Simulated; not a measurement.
# LaVIn3, r2SCAN: a self-consistent calculation at fixed positions

Program: an electronic-structure code (development build), plane waves with its own PAW datasets. The cell is a known structure type with other elements put in, then strained and with its atoms displaced. It was generated, and needn't be a real material.

## Input

Lengths are in Å, energies in eV and positions fractional. Keys for the starting density, mixing and convergence are left out.

```yaml
crystal:
  lattice:
    - [-0.027947, 4.77587, -0.01542]
    - [4.847742, -0.027947, 0.016989]
    - [2.390495, 2.391572, -5.501709]
  atoms:
    - { symbol: La, position: [0.011825, 0.022458, 0.982447] }
    - { symbol: V, position: [0.640788, 0.665215, 0.662782] }
    - { symbol: In, position: [0.44491, 0.420011, 0.140932] }
    - { symbol: In, position: [0.760259, 0.24752, 0.481425] }
    - { symbol: In, position: [0.279173, 0.745721, 0.481692] }
kpoints:
  mp_grid: { grid: [4, 4, 3], shift: [0.0, 0.5, 0.0] }
magnetization:
  spin_polarized: false
scf:
  occupations: { method: gaussian, width: 0.0153 }
  lower_state_search: "off"
hamiltonian:
  pseudopotentials: { kind: paw }
  xc: r2scan
basis:
  ecutwfc: 500
```

## Result

- Free energy: -26016.7778 eV per cell, -5203.3556 eV per atom (its zero depends on the PAW datasets)
- Energy extrapolated to zero smearing: -26016.7777 eV per cell
- Valence electrons: 63
- k-points at the start of the run: 24
- Spin: not polarised

Electrons near each atom are the smooth valence density's integral over a sphere (radii in Å: La 1.40, V 1.40, In 1.40). The spheres may overlap, only waves up to 11 Å⁻¹ are summed, and the values aren't ionic charges.

| Atom | Electrons |
|---|---|
| La 1 | 8.10 |
| V 2 | 12.19 |
| In 3 | 11.56 |
| In 4 | 11.63 |
| In 5 | 11.68 |

Long-wave Fourier components of the smooth valence density, as its integral over the cell times exp(-iG·r), in electrons:

| h k l | d, Å | Re | Im |
|---|---|---|---|
| 0 0 1 | 5.502 | -12.7 | -0.41 |
| 0 1 0 | 4.448 | -7.61 | 3.34 |
| 0 1 1 | 4.425 | -7.45 | -5.77 |
| 1 0 1 | 4.391 | -4.19 | -4.60 |
| 1 0 0 | 4.371 | -10.6 | 4.40 |
| 1 -1 0 | 3.422 | 5.36 | 2.86 |
| 1 1 1 | 3.382 | 5.11 | 0.75 |
| 0 1 -1 | 2.935 | 10.5 | -8.41 |
| 1 -1 1 | 2.918 | 16.9 | -0.04 |
| 1 0 2 | 2.918 | 9.60 | 9.54 |
| 0 1 2 | 2.915 | 9.52 | 7.85 |
| 1 0 -1 | 2.900 | 9.99 | -6.69 |
| 1 -1 -1 | 2.893 | 20.1 | -6.48 |
| 1 1 0 | 2.882 | 20.1 | -4.31 |

This state isn't known to be the ground state.
